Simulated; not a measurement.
# Ga4CaBaO8Si, r2SCAN: a self-consistent calculation at fixed positions

Program: an electronic-structure code (development build), plane waves with its own PAW datasets. The cell is a crystal's, with a point defect. It was generated, and needn't be a real material.

## Input

Lengths are in Å, energies in eV and positions fractional. Keys for the starting density, mixing and convergence are left out.

```yaml
crystal:
  lattice:
    - [0.115607, -0.14368, 5.429026]
    - [4.325829, -4.786078, 2.935131]
    - [4.226785, 4.800923, -2.750252]
  atoms:
    - { symbol: Ga, position: [0.633612, 0.099646, 0.4423] }
    - { symbol: Ga, position: [0.305539, 0.851817, 0.536255] }
    - { symbol: Ga, position: [0.683495, 0.526602, 0.901541] }
    - { symbol: Ga, position: [0.28979, 0.474421, 0.114039] }
    - { symbol: Ca, position: [0.931897, 0.482246, 0.486922] }
    - { symbol: Ba, position: [0.026502, 0.991214, 0.005149] }
    - { symbol: O, position: [0.316214, 0.097343, 0.477865] }
    - { symbol: O, position: [0.90121, 0.860002, 0.507029] }
    - { symbol: O, position: [0.207262, 0.54703, 0.867736] }
    - { symbol: O, position: [0.918808, 0.466023, 0.107087] }
    - { symbol: O, position: [0.371326, 0.668667, 0.317063] }
    - { symbol: O, position: [0.778325, 0.311965, 0.678837] }
    - { symbol: O, position: [0.599694, 0.189464, 0.19265] }
    - { symbol: O, position: [0.555689, 0.821339, 0.80221] }
    - { symbol: Si, position: [0.726007, 0.783631, 0.184061] }
kpoints:
  mp_grid: { grid: [4, 3, 3], shift: [0.0, 0.0, 0.0] }
magnetization:
  spin_polarized: false
scf:
  occupations: { method: fermi_dirac, width: 0.1392 }
  lower_state_search: "off"
hamiltonian:
  pseudopotentials: { kind: paw }
  xc: r2scan
total_charge: -1
basis:
  ecutwfc: 500
```

## Result

- Free energy: -28127.7132 eV per cell, -1875.1809 eV per atom (its zero depends on the PAW datasets)
- Energy extrapolated to zero smearing: -28127.6137 eV per cell
- Valence electrons: 125
- k-points at the start of the run: 19
- Spin: not polarised

Electrons near each atom are the smooth valence density's integral over a sphere (radii in Å: Ga 1.40, Ca 1.40, Ba 1.40, O 0.95, Si 1.40). The spheres may overlap, only waves up to 11 Å⁻¹ are summed, and the values aren't ionic charges.

| Atom | Electrons |
|---|---|
| Ga 1 | 13.47 |
| Ga 2 | 13.17 |
| Ga 3 | 14.01 |
| Ga 4 | 13.34 |
| Ca 5 | 8.35 |
| Ba 6 | 7.39 |
| O 7 | 5.74 |
| O 8 | 5.83 |
| O 9 | 5.71 |
| O 10 | 6.07 |
| O 11 | 5.85 |
| O 12 | 5.66 |
| O 13 | 5.67 |
| O 14 | 5.69 |
| Si 15 | 3.61 |

Long-wave Fourier components of the smooth valence density, as its integral over the cell times exp(-iG·r), in electrons:

| h k l | d, Å | Re | Im |
|---|---|---|---|
| 0 0 1 | 6.350 | -7.40 | -5.89 |
| 0 1 0 | 6.317 | -9.73 | 6.21 |
| 1 1 -1 | 4.812 | -15.9 | -0.47 |
| 0 1 -1 | 4.717 | -22.3 | 0.29 |
| 1 1 0 | 4.669 | 4.87 | -0.69 |
| 1 0 0 | 4.594 | -9.66 | 3.64 |
| 1 0 -1 | 4.490 | 11.6 | -2.06 |
| 0 1 1 | 4.273 | -36.2 | -2.06 |
| 1 2 -1 | 3.393 | -8.57 | -8.39 |
| 1 1 -2 | 3.332 | -9.65 | -0.93 |
| 1 2 0 | 3.253 | 16.2 | 10.7 |
| 1 0 1 | 3.248 | -4.33 | 3.18 |
| 1 1 1 | 3.192 | 22.1 | 3.56 |
| 1 -1 0 | 3.178 | -21.7 | 0.44 |

This state isn't known to be the ground state.
